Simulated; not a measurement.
# BaReAuNiO5, LDA +U: a self-consistent calculation at fixed positions

Program: an electronic-structure code (development build), plane waves with its own PAW datasets. The cell is a crystal's, with a point defect. It was generated, and needn't be a real material.

## Input

Lengths are in Å, energies in eV and positions fractional. Keys for the starting density, mixing and convergence are left out.

```yaml
crystal:
  lattice:
    - [-0.015581, 5.480067, 0.00617]
    - [3.553965, -0.010122, -0.002891]
    - [1.773574, 2.728896, -5.357122]
  atoms:
    - { symbol: Ba, position: [0.980757, 0.974087, 0.99276], spin: 0.0 }
    - { symbol: Re, position: [0.674918, 0.120073, 0.616238], spin: 2.0 }
    - { symbol: Au, position: [0.323936, 0.829818, 0.380604], spin: 0.0 }
    - { symbol: Ni, position: [0.469716, 0.475786, 0.02012], spin: 2.0 }
    - { symbol: O, position: [0.059722, 0.388205, 0.3164], spin: 0.0 }
    - { symbol: O, position: [0.597978, 0.410243, 0.289912], spin: 0.0 }
    - { symbol: O, position: [0.844782, 0.712327, 0.683294], spin: 0.0 }
    - { symbol: O, position: [0.432428, 0.719607, 0.663434], spin: 0.0 }
    - { symbol: O, position: [0.494065, 0.004732, 0.972714], spin: 0.0 }
kpoints:
  mp_grid: { grid: [4, 5, 4], shift: [0.5, 0.0, 0.5] }
magnetization:
  spin_polarized: true
scf:
  occupations: { method: fermi_dirac }
hamiltonian:
  pseudopotentials: { kind: paw }
  xc: lda
  hubbard:
    projectors: all-electron-ortho-atomic
    sites:
      - { species: Ni, l: d, u_eff: 4.72 }
      - { species: Re, l: d, u_eff: 1.02 }
      - { species: O, l: p, u_eff: 0.0 }
    v: [{ species: [Ni, O], l: [d, p], v: 1.46, r_cut: 2.132 }]
basis:
  ecutwfc: 420
```

## Result

- Free energy: -37793.4948 eV per cell, -4199.2772 eV per atom (its zero depends on the PAW datasets)
- Energy extrapolated to zero smearing: -37793.4260 eV per cell
- Valence electrons: 92
- k-points at the start of the run: 40
- Spin: collinear
- Total spin moment of the cell: about 0.6 μB

Electrons near each atom are the smooth valence density's integral over a sphere (radii in Å: Ba 1.40, Re 1.40, Au 1.40, Ni 1.38, O 0.95). The spheres may overlap, only waves up to 11 Å⁻¹ are summed, and the values aren't ionic charges. The spin moments are the program's own, from other spheres that don't overlap.

| Atom | Electrons | Spin moment, μB |
|---|---|---|
| Ba 1 | 7.48 | 0.00 |
| Re 2 | 14.65 | -0.18 |
| Au 3 | 18.11 | -0.01 |
| Ni 4 | 18.80 | 0.83 |
| O 5 | 5.59 | 0.02 |
| O 6 | 5.65 | 0.04 |
| O 7 | 5.78 | 0.02 |
| O 8 | 5.80 | 0.00 |
| O 9 | 5.91 | 0.02 |

Long-wave Fourier components of the smooth valence density, as its integral over the cell times exp(-iG·r), in electrons:

| h k l | d, Å | Re | Im |
|---|---|---|---|
| 0 0 1 | 5.359 | -1.02 | -4.52 |
| 1 0 0 | 4.884 | -28.2 | -2.77 |
| 1 0 1 | 4.875 | -22.9 | 0.39 |
| 0 1 1 | 3.375 | -13.3 | 0.80 |
| 0 1 0 | 3.372 | -2.19 | 7.07 |
| 1 0 -1 | 2.996 | 5.65 | -1.19 |
| 1 0 2 | 2.990 | 4.23 | -1.44 |
| 1 -1 0 | 2.990 | -5.13 | 3.13 |
| 1 1 1 | 2.974 | -4.95 | 1.34 |
| 2 0 1 | 2.740 | 22.0 | 0.46 |
| 0 0 2 | 2.679 | 9.49 | 0.17 |
| 1 -1 -1 | 2.614 | 26.1 | -5.10 |
| 1 -1 1 | 2.608 | 20.5 | -0.24 |
| 1 1 2 | 2.601 | 26.5 | 6.21 |

This state isn't known to be the ground state.
